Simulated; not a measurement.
# C2H2, a composed functional: a self-consistent calculation at fixed positions

Program: an electronic-structure code (development build), plane waves with its own PAW datasets. The system is an isolated atom, molecule or cluster in a periodic box.

## Input

Lengths are in Å, energies in eV and positions fractional. Keys for the starting density, mixing and convergence are left out.

```yaml
crystal:
  lattice:
    - [10.788238, 0.0, 0.0]
    - [0.0, 7.665803, 0.0]
    - [0.0, 0.0, 8.374391]
  atoms:
    - { symbol: C, position: [0.447499228, 0.497343126, 0.483439792] }
    - { symbol: C, position: [0.553170868, 0.499474766, 0.513967679] }
    - { symbol: H, position: [0.350263745, 0.507066849, 0.451224309] }
    - { symbol: H, position: [0.649736255, 0.492933151, 0.548775691] }
kpoints:
  mp_grid: { grid: [1, 1, 1], shift: [0.0, 0.0, 0.0] }
magnetization:
  spin_polarized: false
scf:
  occupations: { method: fermi_dirac }
  lower_state_search: "off"
hamiltonian:
  pseudopotentials: { kind: paw }
  xc: { exchange: r2scan, correlation: pbesol }
basis:
  ecutwfc: 500
```

## Result

- Free energy: -534.9296 eV per cell, -133.7324 eV per atom (its zero depends on the PAW datasets)
- Energy extrapolated to zero smearing: -534.9296 eV per cell
- Valence electrons: 10
- k-points at the start of the run: 1
- Spin: not polarised

Electrons near each atom are the smooth valence density's integral over a sphere (radii in Å: C 1.06, H 0.66). The spheres may overlap, only waves up to 11 Å⁻¹ are summed, and the values aren't ionic charges.

| Atom | Electrons |
|---|---|
| C 1 | 4.60 |
| C 2 | 4.60 |
| H 3 | 0.84 |
| H 4 | 0.84 |

Long-wave Fourier components of the smooth valence density, as its integral over the cell times exp(-iG·r), in electrons:

| h k l | d, Å | Re | Im |
|---|---|---|---|
| 1 0 0 | 10.788 | -8.53 | 0.02 |
| 0 0 1 | 8.374 | -9.16 | -0.06 |
| 0 1 0 | 7.666 | -9.13 | -0.08 |
| 1 0 1 | 6.615 | 7.26 | 0.04 |
| 1 0 -1 | 6.615 | 8.39 | -0.07 |
| 1 1 0 | 6.249 | 7.82 | 0.05 |
| 1 -1 0 | 6.249 | 7.75 | -0.08 |
| 0 1 1 | 5.654 | 8.41 | 0.13 |
| 0 1 -1 | 5.654 | 8.38 | 0.01 |
| 2 0 0 | 5.394 | 5.15 | -0.02 |
| 1 1 1 | 5.008 | -6.67 | -0.10 |
| 1 1 -1 | 5.008 | -7.72 | 0.00 |
| 1 -1 1 | 5.008 | -6.59 | 0.02 |
| 1 -1 -1 | 5.008 | -7.66 | 0.13 |

This state isn't known to be the ground state.
